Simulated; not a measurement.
# Al2C2Mg, B3LYP: a self-consistent calculation at fixed positions

Program: an electronic-structure code (development build), plane waves with its own PAW datasets. The cell is strained, with displaced atoms. It was generated, and needn't be a real material.

## Input

Lengths are in Å, energies in eV and positions fractional. Keys for the starting density, mixing and convergence are left out.

```yaml
crystal:
  lattice:
    - [3.437979, -0.017514, 0.002633]
    - [-1.734157, 2.953939, 0.020128]
    - [0.004536, 0.042655, 5.772598]
  atoms:
    - { symbol: Al, position: [0.313114, 0.665143, 0.369808] }
    - { symbol: Al, position: [0.676108, 0.334602, 0.619158] }
    - { symbol: C, position: [0.334456, 0.664308, 0.709653] }
    - { symbol: C, position: [0.671739, 0.346485, 0.271869] }
    - { symbol: Mg, position: [0.023852, 0.993776, 0.005795] }
kpoints:
  mp_grid: { grid: [4, 4, 2], shift: [0, 0, 0] }
magnetization:
  spin_polarized: false
scf:
  occupations: { method: gaussian, width: 0.0448 }
hamiltonian:
  pseudopotentials: { kind: paw }
  xc: b3lyp
basis:
  ecutwfc: 420
```

## Result

The hybrid ran on the mesh above. Its free energy and density were then corrected to a 6×6×3 mesh, by adding the change that a BLYP run showed between the two meshes.

- Free energy: -3514.1094 eV per cell, -702.8219 eV per atom (its zero depends on the PAW datasets)
- Valence electrons: 24
- k-points at the start of the run: 20
- Spin: not polarised

Electrons near each atom are the smooth valence density's integral over a sphere (radii in Å: Al 1.40, C 1.06, Mg 1.40). The spheres may overlap, only waves up to 11 Å⁻¹ are summed, and the values aren't ionic charges.

| Atom | Electrons |
|---|---|
| Al 1 | 3.19 |
| Al 2 | 3.14 |
| C 3 | 4.00 |
| C 4 | 4.01 |
| Mg 5 | 8.94 |

Long-wave Fourier components of the smooth valence density, as its integral over the cell times exp(-iG·r), in electrons:

| h k l | d, Å | Re | Im |
|---|---|---|---|
| 0 0 1 | 5.772 | 4.67 | -0.49 |
| 1 -1 0 | 2.982 | 3.90 | -1.39 |
| 1 0 0 | 2.956 | 4.06 | -1.02 |
| 0 1 0 | 2.945 | 3.75 | 0.38 |
| 0 0 2 | 2.886 | 2.44 | -1.06 |
| 1 -1 -1 | 2.656 | 10.9 | -1.22 |
| 1 -1 1 | 2.643 | 3.70 | -1.72 |
| 1 0 1 | 2.640 | 10.6 | -1.10 |
| 0 1 1 | 2.639 | 4.10 | -0.04 |
| 1 0 -1 | 2.622 | 3.84 | -0.50 |
| 0 1 -1 | 2.608 | 10.6 | 0.13 |
| 1 -1 -2 | 2.080 | 5.91 | -0.68 |
| 0 1 2 | 2.076 | 8.16 | -0.01 |
| 1 0 2 | 2.074 | 5.84 | -1.29 |

This state isn't known to be the ground state.
